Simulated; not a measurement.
# NiOs, a composed functional +U: a self-consistent calculation at fixed positions

Program: an electronic-structure code (development build), plane waves with its own PAW datasets. The system is an isolated atom, molecule or cluster in a periodic box.

## Input

Lengths are in Å, energies in eV and positions fractional. Keys for the starting density, mixing and convergence are left out.

```yaml
crystal:
  lattice:
    - [13.562962, 0.0, 0.0]
    - [0.0, 11.572698, 0.0]
    - [0.0, 0.0, 11.784238]
  atoms:
    - { symbol: Ni, position: [0.298986, 0.064676, 0.849284] }
    - { symbol: Os, position: [0.124734, 0.985516, 0.827832] }
kpoints:
  mp_grid: { grid: [1, 1, 1], shift: [0.0, 0.0, 0.0] }
magnetization:
  spin_polarized: false
scf:
  occupations: { method: fermi_dirac, width: 0.0135 }
  lower_state_search: "off"
hamiltonian:
  pseudopotentials: { kind: paw }
  xc: { exchange: { pbe: 0.37, b88: 0.63 }, correlation: pbesol }
  hubbard:
    projectors: all-electron-ortho-atomic
    sites: [{ species: Ni, l: d, u_eff: 4.04 }]
basis:
  ecutwfc: 420
```

## Result

- Free energy: -17260.4147 eV per cell, -8630.2074 eV per atom (its zero depends on the PAW datasets)
- Energy extrapolated to zero smearing: -17260.3887 eV per cell
- Valence electrons: 34
- k-points at the start of the run: 1
- Spin: not polarised

Electrons near each atom are the smooth valence density's integral over a sphere (radii in Å: Ni 1.38, Os 1.40). The spheres may overlap, only waves up to 11 Å⁻¹ are summed, and the values aren't ionic charges.

| Atom | Electrons |
|---|---|
| Ni 1 | 17.03 |
| Os 2 | 14.21 |

Eigenvalues of the Hubbard occupation matrices (for one spin):

- Ni 1 3d: 0.62 0.95 0.97 0.99 0.99

Long-wave Fourier components of the smooth valence density, as its integral over the cell times exp(-iG·r), in electrons:

| h k l | d, Å | Re | Im |
|---|---|---|---|
| 1 0 0 | 13.563 | 5.76 | -27.9 |
| 0 0 1 | 11.784 | 17.4 | 27.8 |
| 0 1 0 | 11.573 | 31.4 | -5.51 |
| 1 0 1 | 8.896 | 24.7 | -9.47 |
| 1 0 -1 | 8.896 | -20.8 | -19.7 |
| 1 1 0 | 8.803 | 0.23 | -22.8 |
| 1 -1 0 | 8.803 | 11.2 | -28.6 |
| 0 1 1 | 8.257 | 20.4 | 22.4 |
| 0 1 -1 | 8.257 | 11.8 | -29.0 |
| 1 1 1 | 7.053 | 17.3 | -11.1 |
| 1 1 -1 | 7.053 | -19.8 | -12.6 |
| 1 -1 1 | 7.053 | 28.6 | -5.52 |
| 1 -1 -1 | 7.053 | -18.0 | -24.4 |
| 2 0 0 | 6.782 | -14.0 | -4.65 |

This state isn't known to be the ground state.
